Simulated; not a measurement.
# Mn4Nd2Si4, PBE +U: a self-consistent calculation at fixed positions

Program: an electronic-structure code (development build), plane waves with its own PAW datasets. The cell is strained, with displaced atoms. It was generated, and needn't be a real material.

## Input

Lengths are in Å, energies in eV and positions fractional. Keys for the starting density, mixing and convergence are left out.

```yaml
crystal:
  lattice:
    - [0.000837, 8.035772, 0.000104]
    - [4.016977, 0.000418, 0.000206]
    - [2.008427, 2.009084, -5.275185]
  atoms:
    - { symbol: Mn, position: [0.372445, 0.212292, 0.475088], spin: 4.5 }
    - { symbol: Mn, position: [0.873921, 0.256344, 0.515541], spin: 4.5 }
    - { symbol: Mn, position: [0.130105, 0.708262, 0.533038], spin: 4.5 }
    - { symbol: Mn, position: [0.620144, 0.722634, 0.498616], spin: 4.5 }
    - { symbol: Nd, position: [0.023697, 0.990727, 0.000845], spin: 3.0 }
    - { symbol: Nd, position: [0.503179, 0.025954, 0.991494], spin: 3.0 }
    - { symbol: Si, position: [0.221615, 0.420226, 0.207861], spin: 0.0 }
    - { symbol: Si, position: [0.689066, 0.372174, 0.291694], spin: 0.0 }
    - { symbol: Si, position: [0.298035, 0.611947, 0.758528], spin: 0.0 }
    - { symbol: Si, position: [0.84007, 0.642278, 0.734493], spin: 0.0 }
kpoints:
  mp_grid: { grid: [3, 5, 4], shift: [0.5, 0.5, 0.5] }
magnetization:
  spin_polarized: true
scf:
  occupations: { method: fermi_dirac, width: 0.051 }
hamiltonian:
  pseudopotentials: { kind: paw }
  xc: pbe
  hubbard:
    projectors: atomic
    sites:
      - { species: Mn, l: d, u_eff: 4.15 }
      - { species: Nd, l: f, u_eff: 5.61 }
basis:
  ecutwfc: 420
```

## Result

- Free energy: -32791.8865 eV per cell, -3279.1886 eV per atom (its zero depends on the PAW datasets)
- Energy extrapolated to zero smearing: -32791.8700 eV per cell
- Valence electrons: 104
- k-points at the start of the run: 30
- Spin: collinear
- Total spin moment of the cell: about 0.0 μB

Electrons near each atom are the smooth valence density's integral over a sphere (radii in Å: Mn 1.40, Nd 1.40, Si 1.40). The spheres may overlap, only waves up to 11 Å⁻¹ are summed, and the values aren't ionic charges. The spin moments are the program's own, from other spheres that don't overlap.

| Atom | Electrons | Spin moment, μB |
|---|---|---|
| Mn 1 | 14.70 | 3.20 |
| Mn 2 | 14.71 | 3.08 |
| Mn 3 | 14.82 | -3.04 |
| Mn 4 | 14.71 | -3.01 |
| Nd 5 | 11.54 | -3.02 |
| Nd 6 | 11.52 | 3.02 |
| Si 7 | 3.71 | 0.00 |
| Si 8 | 3.85 | 0.00 |
| Si 9 | 3.92 | 0.00 |
| Si 10 | 3.75 | -0.02 |

Long-wave Fourier components of the smooth valence density, as its integral over the cell times exp(-iG·r), in electrons:

| h k l | d, Å | Re | Im |
|---|---|---|---|
| 1 0 0 | 7.510 | -0.50 | -2.82 |
| 1 0 1 | 5.293 | 0.54 | 2.10 |
| 0 0 1 | 5.275 | -31.0 | 2.54 |
| 2 0 0 | 3.755 | 10.3 | -1.95 |
| 2 0 1 | 3.755 | 15.1 | -1.81 |
| 0 1 0 | 3.754 | 8.32 | -0.68 |
| 0 1 1 | 3.754 | 11.7 | -0.96 |
| 1 0 -1 | 3.736 | 0.81 | -6.08 |
| 1 1 1 | 3.542 | 1.51 | 6.27 |
| 1 -1 0 | 3.542 | -3.65 | -3.25 |
| 1 1 0 | 3.200 | -1.85 | -0.48 |
| 1 -1 -1 | 3.199 | 4.04 | 2.88 |
| 2 1 1 | 2.841 | -23.8 | -8.36 |
| 2 -1 0 | 2.841 | -24.2 | 4.24 |

This state isn't known to be the ground state. An open f shell has many self-consistent states, and a run often ends in a higher one.
